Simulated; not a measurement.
# Fe4P2O8, r2SCAN: a self-consistent calculation at fixed positions

Program: an electronic-structure code (development build), plane waves with its own PAW datasets. The cell is a known structure type with other elements put in, at an estimated volume. It was generated, and needn't be a real material.

## Input

Lengths are in Å, energies in eV and positions fractional. Keys for the starting density, mixing and convergence are left out.

```yaml
crystal:
  lattice:
    - [0.0, 4.18212869, 4.18212869]
    - [4.18212869, 0.0, 4.18212869]
    - [4.18212869, 4.18212869, 0.0]
  atoms:
    - { symbol: Fe, position: [0.625, 0.625, 0.625] }
    - { symbol: Fe, position: [0.125, 0.625, 0.625] }
    - { symbol: Fe, position: [0.625, 0.625, 0.125] }
    - { symbol: Fe, position: [0.625, 0.125, 0.625] }
    - { symbol: P, position: [0.0, 0.0, 0.0] }
    - { symbol: P, position: [0.25, 0.25, 0.25] }
    - { symbol: O, position: [0.3658, 0.3658, 0.3658] }
    - { symbol: O, position: [0.3474, 0.8842, 0.8842] }
    - { symbol: O, position: [0.3658, 0.3658, 0.9026] }
    - { symbol: O, position: [0.8842, 0.3474, 0.8842] }
    - { symbol: O, position: [0.9026, 0.3658, 0.3658] }
    - { symbol: O, position: [0.8842, 0.8842, 0.8842] }
    - { symbol: O, position: [0.3658, 0.9026, 0.3658] }
    - { symbol: O, position: [0.8842, 0.8842, 0.3474] }
kpoints:
  mp_grid: { grid: [4, 4, 4], shift: [0.0, 0.0, 0.0] }
magnetization:
  spin_polarized: false
scf:
  occupations: { method: fermi_dirac }
  lower_state_search: "off"
hamiltonian:
  pseudopotentials: { kind: paw }
  xc: r2scan
basis:
  ecutwfc: 500
```

## Result

- Free energy: -24002.9471 eV per cell, -1714.4962 eV per atom (its zero depends on the PAW datasets)
- Energy extrapolated to zero smearing: -24002.7894 eV per cell
- Valence electrons: 122
- k-points at the start of the run: 8
- Spin: not polarised

Electrons near each atom are the smooth valence density's integral over a sphere (radii in Å: Fe 1.40, P 1.39, O 0.95). The spheres may overlap, only waves up to 11 Å⁻¹ are summed, and the values aren't ionic charges.

| Atom | Electrons |
|---|---|
| Fe 1 | 15.47 |
| Fe 2 | 15.47 |
| Fe 3 | 15.47 |
| Fe 4 | 15.47 |
| P 5 | 7.17 |
| P 6 | 7.17 |
| O 7 | 5.78 |
| O 8 | 5.78 |
| O 9 | 5.78 |
| O 10 | 5.78 |
| O 11 | 5.78 |
| O 12 | 5.78 |
| O 13 | 5.78 |
| O 14 | 5.78 |

Long-wave Fourier components of the smooth valence density, as its integral over the cell times exp(-iG·r), in electrons:

| h k l | d, Å | Re | Im |
|---|---|---|---|
| 0 0 1 | 4.829 | -13.8 | 13.8 |
| 0 1 0 | 4.829 | -13.8 | 13.8 |
| 1 0 0 | 4.829 | -13.8 | 13.8 |
| 1 1 1 | 4.829 | -13.8 | -13.8 |
| 0 1 -1 | 2.957 | 3.28 | 0.00 |
| 1 0 -1 | 2.957 | 3.28 | 0.00 |
| 1 1 2 | 2.957 | 3.28 | 0.00 |
| 1 2 1 | 2.957 | 3.28 | 0.00 |
| 1 -1 0 | 2.957 | 3.28 | 0.00 |
| 2 1 1 | 2.957 | 3.28 | 0.00 |
| 0 1 2 | 2.522 | 16.1 | 16.1 |
| 0 2 1 | 2.522 | 16.1 | 16.1 |
| 1 0 2 | 2.522 | 16.1 | 16.1 |
| 1 1 -1 | 2.522 | 16.1 | -16.1 |

This state isn't known to be the ground state.
